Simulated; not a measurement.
# Rb2In2Te4, a composed functional: a self-consistent calculation at fixed positions

Program: an electronic-structure code (development build), plane waves with its own PAW datasets. The cell is a known structure type with other elements put in, at an estimated volume. It was generated, and needn't be a real material.

## Input

Lengths are in Å, energies in eV and positions fractional. Keys for the starting density, mixing and convergence are left out.

```yaml
crystal:
  lattice:
    - [-4.418118, 4.418118, 3.757302]
    - [4.418118, -4.418118, 3.757302]
    - [4.418118, 4.418118, -3.757302]
  atoms:
    - { symbol: Rb, position: [0.25, 0.25, 0.0] }
    - { symbol: Rb, position: [0.75, 0.75, 0.0] }
    - { symbol: In, position: [0.75, 0.25, 0.5] }
    - { symbol: In, position: [0.25, 0.75, 0.5] }
    - { symbol: Te, position: [0.17544, 0.32456, 0.5] }
    - { symbol: Te, position: [0.32456, 0.82456, 0.14912] }
    - { symbol: Te, position: [0.82456, 0.67544, 0.5] }
    - { symbol: Te, position: [0.67544, 0.17544, 0.85088] }
kpoints:
  mp_grid: { grid: [3, 3, 3], shift: [0.0, 0.0, 0.0] }
magnetization:
  spin_polarized: false
scf:
  occupations: { method: fermi_dirac }
  lower_state_search: "off"
hamiltonian:
  pseudopotentials: { kind: paw }
  xc: { exchange: b88, correlation: vwn5 }
basis:
  ecutwfc: 420
```

## Result

- Free energy: -46243.8018 eV per cell, -5780.4752 eV per atom (its zero depends on the PAW datasets)
- Energy extrapolated to zero smearing: -46243.8014 eV per cell
- Valence electrons: 108
- k-points at the start of the run: 6
- Spin: not polarised

Electrons near each atom are the smooth valence density's integral over a sphere (radii in Å: Rb 1.40, In 1.40, Te 1.40). The spheres may overlap, only waves up to 11 Å⁻¹ are summed, and the values aren't ionic charges.

| Atom | Electrons |
|---|---|
| Rb 1 | 7.48 |
| Rb 2 | 7.48 |
| In 3 | 11.40 |
| In 4 | 11.40 |
| Te 5 | 14.17 |
| Te 6 | 14.17 |
| Te 7 | 14.17 |
| Te 8 | 14.17 |

Long-wave Fourier components of the smooth valence density, as its integral over the cell times exp(-iG·r), in electrons:

| h k l | d, Å | Re | Im |
|---|---|---|---|
| 0 0 1 | 6.248 | -19.2 | 0.00 |
| 1 -1 0 | 6.248 | -19.2 | 0.00 |
| 1 -1 1 | 4.418 | 2.42 | 0.00 |
| 1 -1 -1 | 4.418 | 2.42 | 0.00 |
| 1 1 -1 | 3.757 | 16.8 | 0.00 |
| 0 1 1 | 3.498 | 30.8 | 0.00 |
| 0 1 -2 | 3.498 | -30.8 | 0.00 |
| 1 0 1 | 3.498 | -30.8 | 0.00 |
| 1 0 -2 | 3.498 | 30.8 | 0.00 |
| 1 -2 0 | 3.498 | -30.8 | 0.00 |
| 1 -2 1 | 3.498 | 30.8 | 0.00 |
| 2 -1 0 | 3.498 | 30.8 | 0.00 |
| 2 -1 -1 | 3.498 | -30.8 | 0.00 |
| 0 2 -1 | 3.220 | -1.27 | 0.00 |

This state isn't known to be the ground state.
